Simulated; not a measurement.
# Ge8Zr4, r2SCAN: a self-consistent calculation at fixed positions

Program: an electronic-structure code (development build), plane waves with its own PAW datasets. The cell is strained, with displaced atoms. It was generated, and needn't be a real material.

## Input

Lengths are in Å, energies in eV and positions fractional. Keys for the starting density, mixing and convergence are left out.

```yaml
crystal:
  lattice:
    - [3.818827, -0.050552, 0.007877]
    - [2.009302, -7.537259, 0.135598]
    - [-0.015634, 0.132252, -7.663071]
  atoms:
    - { symbol: Ge, position: [0.746818, 0.498189, 0.38804] }
    - { symbol: Ge, position: [0.763888, 0.501882, 0.877584] }
    - { symbol: Ge, position: [0.258345, 0.495183, 0.132527] }
    - { symbol: Ge, position: [0.233697, 0.502226, 0.622269] }
    - { symbol: Zr, position: [0.124986, 0.786634, 0.384552] }
    - { symbol: Zr, position: [0.13908, 0.792439, 0.863943] }
    - { symbol: Zr, position: [0.899703, 0.204747, 0.131073] }
    - { symbol: Zr, position: [0.903826, 0.219186, 0.642733] }
    - { symbol: Ge, position: [0.460955, 0.113106, 0.377627] }
    - { symbol: Ge, position: [0.453693, 0.127688, 0.870016] }
    - { symbol: Ge, position: [0.562764, 0.88532, 0.13895] }
    - { symbol: Ge, position: [0.545621, 0.886009, 0.616368] }
kpoints:
  mp_grid: { grid: [5, 3, 3], shift: [0.5, 0.5, 0.0] }
magnetization:
  spin_polarized: false
scf:
  occupations: { method: gaussian, width: 0.021 }
  lower_state_search: "off"
hamiltonian:
  pseudopotentials: { kind: paw }
  xc: r2scan
basis:
  ecutwfc: 500
```

## Result

- Free energy: -51210.2365 eV per cell, -4267.5197 eV per atom (its zero depends on the PAW datasets)
- Energy extrapolated to zero smearing: -51210.2363 eV per cell
- Valence electrons: 160
- k-points at the start of the run: 23
- Spin: not polarised

Electrons near each atom are the smooth valence density's integral over a sphere (radii in Å: Ge 1.40, Zr 1.40). The spheres may overlap, only waves up to 11 Å⁻¹ are summed, and the values aren't ionic charges.

| Atom | Electrons |
|---|---|
| Ge 1 | 13.08 |
| Ge 2 | 13.05 |
| Ge 3 | 12.99 |
| Ge 4 | 13.13 |
| Zr 5 | 10.13 |
| Zr 6 | 10.01 |
| Zr 7 | 10.05 |
| Zr 8 | 10.11 |
| Ge 9 | 13.18 |
| Ge 10 | 13.14 |
| Ge 11 | 13.09 |
| Ge 12 | 13.25 |

Long-wave Fourier components of the smooth valence density, as the integral over the cell of the density times exp(-iG·r), in electrons:

| h k l | d, Å | Re | Im |
|---|---|---|---|
| 0 0 1 | 7.660 | -3.35 | 0.68 |
| 0 1 0 | 7.507 | -3.47 | -0.95 |
| 0 1 -1 | 5.457 | -0.96 | -1.27 |
| 0 1 1 | 5.271 | 0.92 | -3.76 |
| 0 0 2 | 3.830 | -2.01 | 0.17 |
| 0 2 0 | 3.753 | 21.2 | 0.55 |
| 1 1 0 | 3.724 | -16.5 | -0.54 |
| 1 0 0 | 3.677 | -18.0 | -0.80 |
| 0 1 -2 | 3.460 | -4.09 | 1.89 |
| 0 2 -1 | 3.418 | -2.87 | 1.05 |
| 1 1 -1 | 3.365 | -0.43 | 0.53 |
| 0 1 2 | 3.365 | -0.70 | 1.47 |
| 1 1 1 | 3.333 | 3.06 | 0.59 |
| 0 2 1 | 3.325 | -0.55 | -3.78 |

This state isn't known to be the ground state.
